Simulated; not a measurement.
# F2Cu4, B3LYP: a self-consistent calculation at fixed positions

Program: an electronic-structure code (development build), plane waves with its own PAW datasets. The cell is a known structure type with other elements put in, at an estimated volume. It was generated, and needn't be a real material.

## Input

Lengths are in Å, energies in eV and positions fractional. Keys for the starting density, mixing and convergence are left out.

```yaml
crystal:
  lattice:
    - [2.78996352, 0.0, 0.0]
    - [0.0, 4.83176364, 0.0]
    - [0.0, 0.0, 4.45807953]
  atoms:
    - { symbol: F, position: [0.0, 0.0, 0.0] }
    - { symbol: F, position: [0.5, 0.5, 0.5] }
    - { symbol: Cu, position: [0.0, 0.351, 0.242], spin: 1.0 }
    - { symbol: Cu, position: [0.5, 0.149, 0.742], spin: 1.0 }
    - { symbol: Cu, position: [0.0, 0.649, 0.758], spin: 1.0 }
    - { symbol: Cu, position: [0.5, 0.851, 0.258], spin: 1.0 }
kpoints:
  mp_grid: { grid: [4, 2, 2], shift: [0, 0, 0] }
magnetization:
  spin_polarized: true
scf:
  occupations: { method: gaussian, width: 0.1454 }
hamiltonian:
  pseudopotentials: { kind: paw }
  xc: b3lyp
basis:
  ecutwfc: 420
```

## Result

The hybrid ran on the mesh above. Its free energy and density were then corrected to a 6×4×4 mesh, by adding the change that a BLYP run showed between the two meshes.

- Free energy: -28143.9386 eV per cell, -4690.6564 eV per atom (its zero depends on the PAW datasets)
- Valence electrons: 90
- k-points at the start of the run: 12
- Spin: collinear, with every site's spin moment under 0.01 μB

Electrons near each atom are the smooth valence density's integral over a sphere (radii in Å: F 0.96, Cu 1.40). The spheres may overlap, only waves up to 11 Å⁻¹ are summed, and the values aren't ionic charges.

| Atom | Electrons |
|---|---|
| F 1 | 6.92 |
| F 2 | 6.92 |
| Cu 3 | 19.00 |
| Cu 4 | 19.00 |
| Cu 5 | 19.00 |
| Cu 6 | 19.00 |

Long-wave Fourier components of the smooth valence density, as its integral over the cell times exp(-iG·r), in electrons:

| h k l | d, Å | Re | Im |
|---|---|---|---|
| 0 1 1 | 3.276 | 9.22 | 0.00 |
| 0 1 -1 | 3.276 | 9.22 | 0.00 |
| 1 1 0 | 2.416 | -21.7 | 0.00 |
| 1 -1 0 | 2.416 | -21.7 | 0.00 |
| 0 2 0 | 2.416 | -6.07 | 0.00 |
| 1 0 1 | 2.365 | 11.9 | 0.00 |
| 1 0 -1 | 2.365 | 11.9 | 0.00 |
| 0 0 2 | 2.229 | -40.6 | 0.00 |
| 1 1 1 | 2.124 | -38.7 | 0.00 |
| 1 1 -1 | 2.124 | 38.7 | 0.00 |
| 1 -1 1 | 2.124 | 38.7 | 0.00 |
| 1 -1 -1 | 2.124 | -38.7 | 0.00 |
| 0 2 1 | 2.124 | 45.9 | 0.00 |
| 0 2 -1 | 2.124 | -45.9 | 0.00 |

This state isn't known to be the ground state.
